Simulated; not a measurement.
# Ir2Eu6, r2SCAN: a self-consistent calculation at fixed positions

Program: an electronic-structure code (development build), plane waves with its own PAW datasets. The cell is a known structure type with other elements put in, at an estimated volume. It was generated, and needn't be a real material.

## Input

Lengths are in Å, energies in eV and positions fractional. Keys for the starting density, mixing and convergence are left out.

```yaml
crystal:
  lattice:
    - [0.0, -3.837121, 5.634897]
    - [3.130454, -2.218938, -5.634897]
    - [4.29268, 2.218938, 5.634897]
  atoms:
    - { symbol: Ir, position: [0.0, 0.0, 0.0] }
    - { symbol: Ir, position: [0.5, 0.5, 0.5] }
    - { symbol: Eu, position: [0.4, 0.9, 0.75] }
    - { symbol: Eu, position: [0.1, 0.25, 0.75] }
    - { symbol: Eu, position: [0.75, 0.6, 0.75] }
    - { symbol: Eu, position: [0.6, 0.1, 0.25] }
    - { symbol: Eu, position: [0.9, 0.75, 0.25] }
    - { symbol: Eu, position: [0.25, 0.4, 0.25] }
kpoints:
  mp_grid: { grid: [3, 3, 3], shift: [0.0, 0.0, 0.0] }
magnetization:
  spin_polarized: false
scf:
  occupations: { method: fermi_dirac, width: 0.0108 }
  lower_state_search: standard
hamiltonian:
  pseudopotentials: { kind: paw }
  xc: r2scan
basis:
  ecutwfc: 500
```

## Result

- Free energy: -76536.5474 eV per cell, -9567.0684 eV per atom (its zero depends on the PAW datasets)
- Energy extrapolated to zero smearing: -76536.5385 eV per cell
- Valence electrons: 136
- k-points at the start of the run: 14 (the crystal's symmetry wasn't imposed)
- Spin: not polarised

Electrons near each atom are the smooth valence density's integral over a sphere (radii in Å: Ir 1.40, Eu 1.40). The spheres may overlap, only waves up to 11 Å⁻¹ are summed, and the values aren't ionic charges.

| Atom | Electrons |
|---|---|
| Ir 1 | 16.32 |
| Ir 2 | 16.31 |
| Eu 3 | 14.81 |
| Eu 4 | 14.81 |
| Eu 5 | 14.81 |
| Eu 6 | 14.81 |
| Eu 7 | 14.81 |
| Eu 8 | 14.81 |

Long-wave Fourier components of the smooth valence density, as its integral over the cell times exp(-iG·r), in electrons:

| h k l | d, Å | Re | Im |
|---|---|---|---|
| 0 0 1 | 6.294 | 0.03 | 0.00 |
| 1 0 1 | 5.006 | 32.9 | 0.00 |
| 1 -1 0 | 5.006 | 32.9 | 0.00 |
| 0 1 -1 | 5.006 | 32.9 | 0.00 |
| 1 0 -1 | 3.687 | 19.9 | 0.00 |
| 0 1 1 | 3.687 | 19.9 | 0.00 |
| 1 -1 2 | 3.687 | 19.9 | 0.00 |
| 1 1 0 | 3.409 | -8.90 | 0.00 |
| 2 -1 1 | 3.409 | -8.90 | 0.00 |
| 1 -2 1 | 3.409 | -8.90 | 0.00 |
| 0 0 2 | 3.147 | -38.7 | 0.00 |
| 2 -1 0 | 2.997 | 49.3 | 0.00 |
| 1 1 -1 | 2.997 | -49.3 | 0.00 |
| 1 1 1 | 2.997 | 49.3 | 0.00 |

This state isn't known to be the ground state.
